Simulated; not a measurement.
# Ba2In4Ir2, LDA: a self-consistent calculation at fixed positions

Program: an electronic-structure code (development build), plane waves with its own PAW datasets. The cell matches entry 7222797 of the Crystallography Open Database, at 1.021 times its volume per atom.

## Input

Lengths are in Å, energies in eV and positions fractional. Keys for the starting density, mixing and convergence are left out.

```yaml
crystal:
  lattice:
    - [4.464229, 0.0, 0.0]
    - [2.232114, -5.797052, 0.0]
    - [0.0, 0.0, -8.116779]
  atoms:
    - { symbol: Ba, position: [0.05421, 0.89158, 0.75] }
    - { symbol: Ba, position: [0.94579, 0.10842, 0.25] }
    - { symbol: In, position: [0.33619, 0.32762, 0.94503] }
    - { symbol: In, position: [0.66381, 0.67238, 0.44503] }
    - { symbol: In, position: [0.66381, 0.67238, 0.05497] }
    - { symbol: In, position: [0.33619, 0.32762, 0.55497] }
    - { symbol: Ir, position: [0.78136, 0.43728, 0.75], spin: 1, spin_axis: [-0.71148, -0.02686, 0.70219] }
    - { symbol: Ir, position: [0.21864, 0.56272, 0.25], spin: 1, spin_axis: [0.82244, 0.35249, -0.44648] }
kpoints:
  mp_grid: { grid: [4, 3, 3], shift: [0.5, 0.0, 0.5] }
magnetization:
  noncollinear: true
  spin_orbit: false
scf:
  occupations: { method: fermi_dirac }
hamiltonian:
  pseudopotentials: { kind: paw }
  xc: lda
basis:
  ecutwfc: 420
```

## Result

- Free energy: -56717.8489 eV per cell, -7089.7311 eV per atom (its zero depends on the PAW datasets)
- Energy extrapolated to zero smearing: -56717.7643 eV per cell
- Valence electrons: 106
- k-points at the start of the run: 12
- Spin: spinor wavefunctions, with every site's spin moment under 0.01 μB

Electrons near each atom are the smooth valence density's integral over a sphere (radii in Å: Ba 1.40, In 1.40, Ir 1.40). The spheres may overlap, only waves up to 11 Å⁻¹ are summed, and the values aren't ionic charges.

| Atom | Electrons |
|---|---|
| Ba 1 | 7.40 |
| Ba 2 | 7.40 |
| In 3 | 11.55 |
| In 4 | 11.55 |
| In 5 | 11.55 |
| In 6 | 11.55 |
| Ir 7 | 15.92 |
| Ir 8 | 15.92 |

Long-wave Fourier components of the smooth valence density, as its integral over the cell times exp(-iG·r), in electrons:

| h k l | d, Å | Re | Im |
|---|---|---|---|
| 0 1 0 | 5.797 | -36.6 | 0.00 |
| 0 1 1 | 4.717 | 14.9 | 0.00 |
| 0 1 -1 | 4.717 | -14.9 | 0.00 |
| 1 0 0 | 4.166 | -4.44 | 0.00 |
| 1 1 0 | 4.166 | -4.44 | 0.00 |
| 0 0 2 | 4.058 | -6.95 | 0.00 |
| 1 0 1 | 3.706 | -9.96 | 0.00 |
| 1 0 -1 | 3.706 | 9.96 | 0.00 |
| 1 1 1 | 3.706 | 9.95 | 0.00 |
| 1 1 -1 | 3.706 | -9.95 | 0.00 |
| 0 1 2 | 3.325 | 2.16 | 0.00 |
| 0 1 -2 | 3.325 | 2.16 | 0.00 |
| 1 2 0 | 2.922 | 22.0 | 0.00 |
| 1 -1 0 | 2.922 | 22.0 | 0.00 |

This state isn't known to be the ground state.
